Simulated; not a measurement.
# F13I2, a composed functional: a self-consistent calculation at fixed positions

Program: an electronic-structure code (development build), plane waves with its own PAW datasets. The cell is a crystal's, with a point defect. It was generated, and needn't be a real material.

## Input

Lengths are in Å, energies in eV and positions fractional. Keys for the starting density, mixing and convergence are left out.

```yaml
crystal:
  lattice:
    - [-8.596994, -0.054583, -0.025895]
    - [-0.018602, -4.437215, 3.086144]
    - [0.036793, 4.430054, 3.075799]
  atoms:
    - { symbol: F, position: [0.928542, 0.163769, 0.34696] }
    - { symbol: F, position: [0.070263, 0.318726, 0.158363] }
    - { symbol: F, position: [0.56792, 0.673845, 0.829732] }
    - { symbol: F, position: [0.430816, 0.837033, 0.664135] }
    - { symbol: I, position: [0.000502, 0.999996, 0.012477] }
    - { symbol: I, position: [0.500728, 0.493734, 0.484763] }
    - { symbol: F, position: [0.169457, 0.929171, 0.160399] }
    - { symbol: F, position: [0.336177, 0.427645, 0.654616] }
    - { symbol: F, position: [0.665177, 0.666254, 0.419652] }
    - { symbol: F, position: [0.006984, 0.299454, 0.293441] }
    - { symbol: F, position: [0.494614, 0.795853, 0.790665] }
    - { symbol: F, position: [0.876262, 0.933622, 0.259336] }
    - { symbol: F, position: [0.120568, 0.267133, 0.932046] }
    - { symbol: F, position: [0.616335, 0.435648, 0.754689] }
    - { symbol: F, position: [0.39081, 0.755589, 0.436904] }
kpoints:
  mp_grid: { grid: [2, 4, 4], shift: [0.5, 0.0, 0.0] }
magnetization:
  spin_polarized: false
scf:
  occupations: { method: cold, width: 0.1138 }
  lower_state_search: "off"
hamiltonian:
  pseudopotentials: { kind: paw }
  xc: { exchange: { rpw86: 0.43, rpbe: 0.57 }, correlation: lyp }
basis:
  ecutwfc: 420
```

## Result

- Free energy: -25481.3615 eV per cell, -1698.7574 eV per atom (its zero depends on the PAW datasets)
- Energy extrapolated to zero smearing: -25481.3611 eV per cell
- Valence electrons: 125
- k-points at the start of the run: 16
- Spin: not polarised

Electrons near each atom are the smooth valence density's integral over a sphere (radii in Å: F 0.96, I 1.40). The spheres may overlap, only waves up to 11 Å⁻¹ are summed, and the values aren't ionic charges.

| Atom | Electrons |
|---|---|
| F 1 | 8.62 |
| F 2 | 9.82 |
| F 3 | 9.36 |
| F 4 | 9.86 |
| I 5 | 17.71 |
| I 6 | 17.65 |
| F 7 | 6.87 |
| F 8 | 6.85 |
| F 9 | 6.85 |
| F 10 | 10.22 |
| F 11 | 10.89 |
| F 12 | 7.36 |
| F 13 | 7.41 |
| F 14 | 7.36 |
| F 15 | 7.70 |

Long-wave Fourier components of the smooth valence density, as its integral over the cell times exp(-iG·r), in electrons:

| h k l | d, Å | Re | Im |
|---|---|---|---|
| 1 0 0 | 8.596 | -4.19 | -6.08 |
| 0 1 0 | 5.066 | -2.87 | 4.83 |
| 0 0 1 | 5.054 | -6.34 | -4.72 |
| 0 1 -1 | 4.433 | 39.6 | 6.18 |
| 1 0 -1 | 4.380 | 33.8 | 32.8 |
| 1 1 0 | 4.369 | 31.7 | -37.8 |
| 1 -1 0 | 4.360 | 42.1 | 33.0 |
| 1 0 1 | 4.334 | 39.2 | -43.6 |
| 2 0 0 | 4.298 | 45.2 | -5.44 |
| 1 1 -1 | 3.961 | -8.11 | 3.59 |
| 1 -1 1 | 3.920 | 6.32 | -6.80 |
| 2 0 -1 | 3.294 | -3.03 | -20.8 |
| 2 1 0 | 3.281 | -6.81 | 11.0 |
| 2 -1 0 | 3.274 | 8.74 | 15.3 |

This state isn't known to be the ground state.
